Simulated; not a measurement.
# Pt4Al2Ca3, a composed functional: a self-consistent calculation at fixed positions

Program: an electronic-structure code (development build), plane waves with its own PAW datasets. The cell is a crystal's, with a point defect. It was generated, and needn't be a real material.

## Input

Lengths are in Å, energies in eV and positions fractional. Keys for the starting density, mixing and convergence are left out.

```yaml
crystal:
  lattice:
    - [4.918797, 2.899388, 0.067927]
    - [4.947167, -2.947835, 0.07667]
    - [1.491144, 0.00365, -7.544103]
  atoms:
    - { symbol: Pt, position: [0.270153, 0.978179, 0.998514] }
    - { symbol: Pt, position: [0.945495, 0.79688, 0.503136] }
    - { symbol: Pt, position: [0.697178, 0.039719, 0.997038] }
    - { symbol: Pt, position: [0.986883, 0.245499, 0.506426] }
    - { symbol: Al, position: [0.102917, 0.939398, 0.71568] }
    - { symbol: Al, position: [0.908937, 0.11049, 0.238192] }
    - { symbol: Ca, position: [0.530474, 0.193797, 0.672296] }
    - { symbol: Ca, position: [0.768839, 0.479185, 0.900942] }
    - { symbol: Ca, position: [0.508223, 0.805202, 0.371604] }
kpoints:
  mp_grid: { grid: [4, 4, 3], shift: [0.0, 0.5, 0.0] }
magnetization:
  spin_polarized: false
scf:
  occupations: { method: fermi_dirac }
  lower_state_search: "off"
hamiltonian:
  pseudopotentials: { kind: paw }
  xc: { exchange: r2scan, correlation: pbesol }
basis:
  ecutwfc: 500
```

## Result

- Free energy: -56766.7109 eV per cell, -6307.4123 eV per atom (its zero depends on the PAW datasets)
- Energy extrapolated to zero smearing: -56766.6527 eV per cell
- Valence electrons: 108
- k-points at the start of the run: 24
- Spin: not polarised

Electrons near each atom are the smooth valence density's integral over a sphere (radii in Å: Pt 1.40, Al 1.40, Ca 1.40). The spheres may overlap, only waves up to 11 Å⁻¹ are summed, and the values aren't ionic charges.

| Atom | Electrons |
|---|---|
| Pt 1 | 17.08 |
| Pt 2 | 17.15 |
| Pt 3 | 17.08 |
| Pt 4 | 17.26 |
| Al 5 | 2.85 |
| Al 6 | 2.39 |
| Ca 7 | 8.62 |
| Ca 8 | 8.47 |
| Ca 9 | 8.44 |

Long-wave Fourier components of the smooth valence density, as its integral over the cell times exp(-iG·r), in electrons:

| h k l | d, Å | Re | Im |
|---|---|---|---|
| 0 0 1 | 7.565 | -3.34 | 7.99 |
| 0 1 0 | 5.031 | 34.7 | -3.83 |
| 1 0 0 | 4.986 | 10.7 | 14.9 |
| 1 1 0 | 4.853 | -1.08 | -7.56 |
| 1 1 1 | 4.465 | -5.98 | -3.61 |
| 0 1 1 | 4.376 | 24.7 | -6.37 |
| 1 0 1 | 4.357 | -28.9 | -1.48 |
| 0 1 -1 | 4.024 | 3.63 | -0.52 |
| 1 0 -1 | 3.993 | -19.9 | -1.61 |
| 1 1 -1 | 3.788 | 6.43 | -5.18 |
| 0 0 2 | 3.783 | 48.4 | 5.80 |
| 1 1 2 | 3.283 | 14.7 | -6.66 |
| 0 1 2 | 3.164 | 12.3 | -3.87 |
| 1 0 2 | 3.161 | 14.6 | 3.19 |

This state isn't known to be the ground state.
